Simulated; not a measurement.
# Mn2O2, PBE +U: a self-consistent calculation at fixed positions

Program: an electronic-structure code (development build), plane waves with its own PAW datasets. The cell is a known structure type with other elements put in, at an estimated volume. It was generated, and needn't be a real material.

## Input

Lengths are in Å, energies in eV and positions fractional. Keys for the starting density, mixing and convergence are left out.

```yaml
crystal:
  lattice:
    - [4.44186541, 2.22093271, 2.22093271]
    - [2.22093271, 4.44186541, 2.22093271]
    - [2.22093271, 2.22093271, 4.44186541]
  atoms:
    - { symbol: Mn, position: [0.0, 0.0, 0.0], spin: 5.0 }
    - { symbol: Mn, position: [0.5, 0.5, 0.5], spin: -5.0 }
    - { symbol: O, position: [0.25, 0.25, 0.25] }
    - { symbol: O, position: [0.75, 0.75, 0.75] }
kpoints:
  mp_grid: { grid: [7, 7, 7], shift: [0.5, 0.5, 0.5] }
magnetization:
  spin_polarized: true
scf:
  occupations: { method: fermi_dirac, width: 0.0768 }
hamiltonian:
  pseudopotentials: { kind: paw }
  xc: pbe
  hubbard:
    projectors: all-electron-ortho-atomic
    sites: [{ species: Mn, l: d, u_eff: 5.43 }]
basis:
  ecutwfc: 420
```

## Result

- Free energy: -8930.7871 eV per cell, -2232.6968 eV per atom (its zero depends on the PAW datasets)
- Energy extrapolated to zero smearing: -8930.7871 eV per cell
- Valence electrons: 42
- k-points at the start of the run: 44
- Spin: collinear
- Total spin moment of the cell: about 0.0 μB

Electrons near each atom are the smooth valence density's integral over a sphere (radii in Å: Mn 1.40, O 0.95). The spheres may overlap, only waves up to 11 Å⁻¹ are summed, and the values aren't ionic charges. The spin moments are the program's own, from other spheres that don't overlap.

| Atom | Electrons | Spin moment, μB |
|---|---|---|
| Mn 1 | 14.16 | 4.27 |
| Mn 2 | 14.16 | -4.27 |
| O 3 | 5.71 | 0.00 |
| O 4 | 5.71 | 0.00 |

Long-wave Fourier components of the smooth valence density, as its integral over the cell times exp(-iG·r), in electrons:

| h k l | d, Å | Re | Im |
|---|---|---|---|
| 2 2 2 | 2.564 | 10.7 | 0.00 |
| 1 0 1 | 2.564 | 10.7 | 0.00 |
| 0 1 1 | 2.564 | 10.7 | 0.00 |
| 1 1 0 | 2.564 | 10.7 | 0.00 |
| 1 1 2 | 2.221 | 23.7 | 0.00 |
| 1 2 1 | 2.221 | 23.7 | 0.00 |
| 2 1 1 | 2.221 | 23.7 | 0.00 |
| 3 2 3 | 1.570 | 15.3 | 0.00 |
| 2 3 3 | 1.570 | 15.3 | 0.00 |
| 3 3 2 | 1.570 | 15.3 | 0.00 |
| 0 1 -1 | 1.570 | 15.3 | 0.00 |
| 1 0 -1 | 1.570 | 15.3 | 0.00 |
| 1 -1 0 | 1.570 | 15.3 | 0.00 |
| 4 3 3 | 1.339 | 6.09 | 0.00 |

This state isn't known to be the ground state.
